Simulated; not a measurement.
# P2Zn2K2, CAM-B3LYP: a self-consistent calculation at fixed positions

Program: an electronic-structure code (development build), plane waves with its own PAW datasets. The cell is strained, with displaced atoms. It was generated, and needn't be a real material.

## Input

Lengths are in Å, energies in eV and positions fractional. Keys for the starting density, mixing and convergence are left out.

```yaml
crystal:
  lattice:
    - [2.010696, 3.461776, -0.00017]
    - [-2.006207, 3.459184, -0.002816]
    - [0.00656, -0.004275, 10.049246]
  atoms:
    - { symbol: P, position: [0.371186, 0.315349, 0.248541] }
    - { symbol: P, position: [0.670011, 0.678131, 0.748864] }
    - { symbol: Zn, position: [0.310754, 0.310716, 0.752052] }
    - { symbol: Zn, position: [0.670233, 0.635577, 0.250111] }
    - { symbol: K, position: [0.019654, 0.036682, 0.000488] }
    - { symbol: K, position: [0.006077, 0.023215, 0.506417] }
kpoints:
  mp_grid: { grid: [4, 4, 1], shift: [0, 0, 0] }
magnetization:
  spin_polarized: false
scf:
  occupations: { method: methfessel_paxton, width: 0.1771 }
hamiltonian:
  pseudopotentials: { kind: paw }
  xc: cam_b3lyp
basis:
  ecutwfc: 420
```

## Result

The hybrid ran on the mesh above. Its free energy and density were then corrected to a 5×5×2 mesh, by adding the change that a BLYP run showed between the two meshes.

- Free energy: -11268.9533 eV per cell, -1878.1589 eV per atom (its zero depends on the PAW datasets)
- Valence electrons: 52
- k-points at the start of the run: 10
- Spin: not polarised

Electrons near each atom are the smooth valence density's integral over a sphere (radii in Å: P 1.39, Zn 1.40, K 1.40). The spheres may overlap, only waves up to 11 Å⁻¹ are summed, and the values aren't ionic charges.

| Atom | Electrons |
|---|---|
| P 1 | 4.72 |
| P 2 | 4.73 |
| Zn 3 | 11.55 |
| Zn 4 | 11.55 |
| K 5 | 7.86 |
| K 6 | 7.85 |

Long-wave Fourier components of the smooth valence density, as the integral over the cell of the density times exp(-iG·r), in electrons:

| h k l | d, Å | Re | Im |
|---|---|---|---|
| 0 0 1 | 10.049 | 0.16 | 0.30 |
| 0 0 2 | 5.025 | -14.2 | -0.45 |
| 1 0 0 | 3.476 | 0.68 | -0.97 |
| 0 1 0 | 3.472 | -0.24 | -3.74 |
| 1 1 0 | 3.461 | -1.11 | -4.96 |
| 0 0 3 | 3.350 | -0.30 | 0.61 |
| 1 0 1 | 3.286 | 12.2 | 1.02 |
| 1 0 -1 | 3.284 | -12.4 | -2.23 |
| 0 1 -1 | 3.283 | -10.9 | -3.25 |
| 0 1 1 | 3.280 | 10.6 | 2.05 |
| 1 1 -1 | 3.273 | 10.1 | 2.80 |
| 1 1 1 | 3.271 | -10.7 | -4.35 |
| 1 0 2 | 2.860 | 18.7 | -1.09 |
| 0 1 -2 | 2.859 | 19.2 | 0.13 |

This state isn't known to be the ground state.
